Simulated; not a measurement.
# O6H5Gd2, PBE: a self-consistent calculation at fixed positions

Program: an electronic-structure code (development build), plane waves with its own PAW datasets. The cell is a crystal's, with a point defect. It was generated, and needn't be a real material.

## Input

Lengths are in Å, energies in eV and positions fractional. Keys for the starting density, mixing and convergence are left out.

```yaml
crystal:
  lattice:
    - [3.077029, 5.452487, 0.065733]
    - [-3.169047, 5.505613, 0.000545]
    - [0.037399, 0.021953, 3.666154]
  atoms:
    - { symbol: O, position: [0.40659, 0.931152, 0.228421] }
    - { symbol: O, position: [0.065538, 0.3127, 0.750258] }
    - { symbol: O, position: [0.686476, 0.411908, 0.272705] }
    - { symbol: O, position: [0.615653, 0.080687, 0.740204] }
    - { symbol: O, position: [0.905203, 0.69408, 0.256225] }
    - { symbol: O, position: [0.317636, 0.602957, 0.743066] }
    - { symbol: H, position: [0.244724, 0.883567, 0.263358] }
    - { symbol: H, position: [0.106206, 0.155583, 0.741678] }
    - { symbol: H, position: [0.756753, 0.115061, 0.735685] }
    - { symbol: H, position: [0.847056, 0.875257, 0.240407] }
    - { symbol: H, position: [0.130535, 0.744438, 0.7824] }
    - { symbol: Gd, position: [0.343933, 0.324746, 0.269454] }
    - { symbol: Gd, position: [0.657609, 0.662458, 0.760362] }
kpoints:
  mp_grid: { grid: [4, 4, 5], shift: [0.5, 0.5, 0.5] }
magnetization:
  spin_polarized: false
scf:
  occupations: { method: fermi_dirac }
  lower_state_search: "off"
hamiltonian:
  pseudopotentials: { kind: paw }
  xc: pbe
basis:
  ecutwfc: 420
```

## Result

- Free energy: -22141.1499 eV per cell, -1703.1654 eV per atom (its zero depends on the PAW datasets)
- Energy extrapolated to zero smearing: -22140.4145 eV per cell
- Valence electrons: 77
- k-points at the start of the run: 40
- Spin: not polarised

Electrons near each atom are the smooth valence density's integral over a sphere (radii in Å: O 0.95, H 0.66, Gd 1.40). The spheres may overlap, only waves up to 11 Å⁻¹ are summed, and the values aren't ionic charges.

| Atom | Electrons |
|---|---|
| O 1 | 5.66 |
| O 2 | 5.88 |
| O 3 | 5.50 |
| O 4 | 5.79 |
| O 5 | 5.77 |
| O 6 | 5.75 |
| H 7 | 0.64 |
| H 8 | 1.27 |
| H 9 | 0.95 |
| H 10 | 0.94 |
| H 11 | 0.85 |
| Gd 12 | 15.72 |
| Gd 13 | 15.78 |

Long-wave Fourier components of the smooth valence density, as its integral over the cell times exp(-iG·r), in electrons:

| h k l | d, Å | Re | Im |
|---|---|---|---|
| 1 1 0 | 5.478 | -16.0 | -0.64 |
| 0 1 0 | 5.465 | -15.7 | 0.20 |
| 1 0 0 | 5.386 | -18.1 | 1.30 |
| 0 0 1 | 3.665 | -1.42 | 0.73 |
| 1 2 0 | 3.176 | 9.49 | 2.90 |
| 2 1 0 | 3.129 | 10.8 | -0.81 |
| 1 -1 0 | 3.122 | 11.9 | -0.55 |
| 1 0 1 | 3.064 | -10.1 | 1.70 |
| 1 1 1 | 3.064 | 11.2 | 0.32 |
| 0 1 -1 | 3.061 | 11.2 | 3.27 |
| 1 1 -1 | 3.029 | -11.9 | -4.82 |
| 0 1 1 | 3.027 | -8.62 | 1.37 |
| 1 0 -1 | 2.997 | 10.4 | -0.58 |
| 2 2 0 | 2.739 | -12.3 | 0.52 |

This state isn't known to be the ground state.
